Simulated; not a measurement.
# O7As2Sc2, r2SCAN: a self-consistent calculation at fixed positions

Program: an electronic-structure code (development build), plane waves with its own PAW datasets. The cell is a known structure type with other elements put in, then strained and with its atoms displaced. It was generated, and needn't be a real material.

## Input

Lengths are in Å, energies in eV and positions fractional. Keys for the starting density, mixing and convergence are left out.

```yaml
crystal:
  lattice:
    - [3.401291, 4.334964, 0.039984]
    - [3.17739, -4.161675, -0.041893]
    - [1.142527, -0.014425, -4.791826]
  atoms:
    - { symbol: O, position: [0.379713, 0.025715, 0.264103] }
    - { symbol: O, position: [0.922915, 0.642764, 0.661746] }
    - { symbol: O, position: [0.628312, 0.959926, 0.6748] }
    - { symbol: O, position: [0.02344, 0.392292, 0.289566] }
    - { symbol: As, position: [0.214517, 0.225269, 0.153345] }
    - { symbol: As, position: [0.743827, 0.768612, 0.961524] }
    - { symbol: O, position: [0.437611, 0.412325, 0.784269] }
    - { symbol: O, position: [0.547426, 0.554802, 0.251338] }
    - { symbol: O, position: [0.994243, 0.997212, 0.017118] }
    - { symbol: Sc, position: [0.329778, 0.70823, 0.512773] }
    - { symbol: Sc, position: [0.676396, 0.286581, 0.462516] }
kpoints:
  mp_grid: { grid: [4, 4, 4], shift: [0.0, 0.5, 0.0] }
magnetization:
  spin_polarized: false
scf:
  occupations: { method: fermi_dirac }
  lower_state_search: "off"
hamiltonian:
  pseudopotentials: { kind: paw }
  xc: r2scan
basis:
  ecutwfc: 500
```

## Result

- Free energy: -17992.1089 eV per cell, -1635.6463 eV per atom (its zero depends on the PAW datasets)
- Energy extrapolated to zero smearing: -17992.0821 eV per cell
- Valence electrons: 94
- k-points at the start of the run: 32
- Spin: not polarised

Electrons near each atom are the smooth valence density's integral over a sphere (radii in Å: O 0.95, As 1.40, Sc 1.40). The spheres may overlap, only waves up to 11 Å⁻¹ are summed, and the values aren't ionic charges.

| Atom | Electrons |
|---|---|
| O 1 | 6.01 |
| O 2 | 5.66 |
| O 3 | 5.86 |
| O 4 | 5.91 |
| As 5 | 16.30 |
| As 6 | 15.73 |
| O 7 | 5.70 |
| O 8 | 5.96 |
| O 9 | 5.96 |
| Sc 10 | 10.19 |
| Sc 11 | 10.67 |

Long-wave Fourier components of the smooth valence density, as its integral over the cell times exp(-iG·r), in electrons:

| h k l | d, Å | Re | Im |
|---|---|---|---|
| 1 0 0 | 5.248 | -8.13 | 2.26 |
| 0 1 0 | 4.974 | -2.21 | 0.46 |
| 0 0 1 | 4.791 | 1.65 | -10.0 |
| 1 -1 0 | 4.243 | 16.8 | 1.57 |
| 1 0 1 | 3.904 | -5.47 | -0.52 |
| 0 1 1 | 3.839 | -8.09 | 1.66 |
| 1 0 -1 | 3.259 | 23.8 | 3.99 |
| 1 -1 -1 | 3.207 | 33.8 | 4.17 |
| 1 1 0 | 3.196 | -11.9 | -2.32 |
| 0 1 -1 | 3.160 | 25.2 | 2.14 |
| 1 -1 1 | 3.147 | 32.8 | -1.18 |
| 1 1 1 | 3.000 | -34.0 | 1.70 |
| 2 -1 0 | 2.642 | 4.65 | -0.43 |
| 2 0 0 | 2.624 | -6.55 | -1.27 |

This state isn't known to be the ground state.
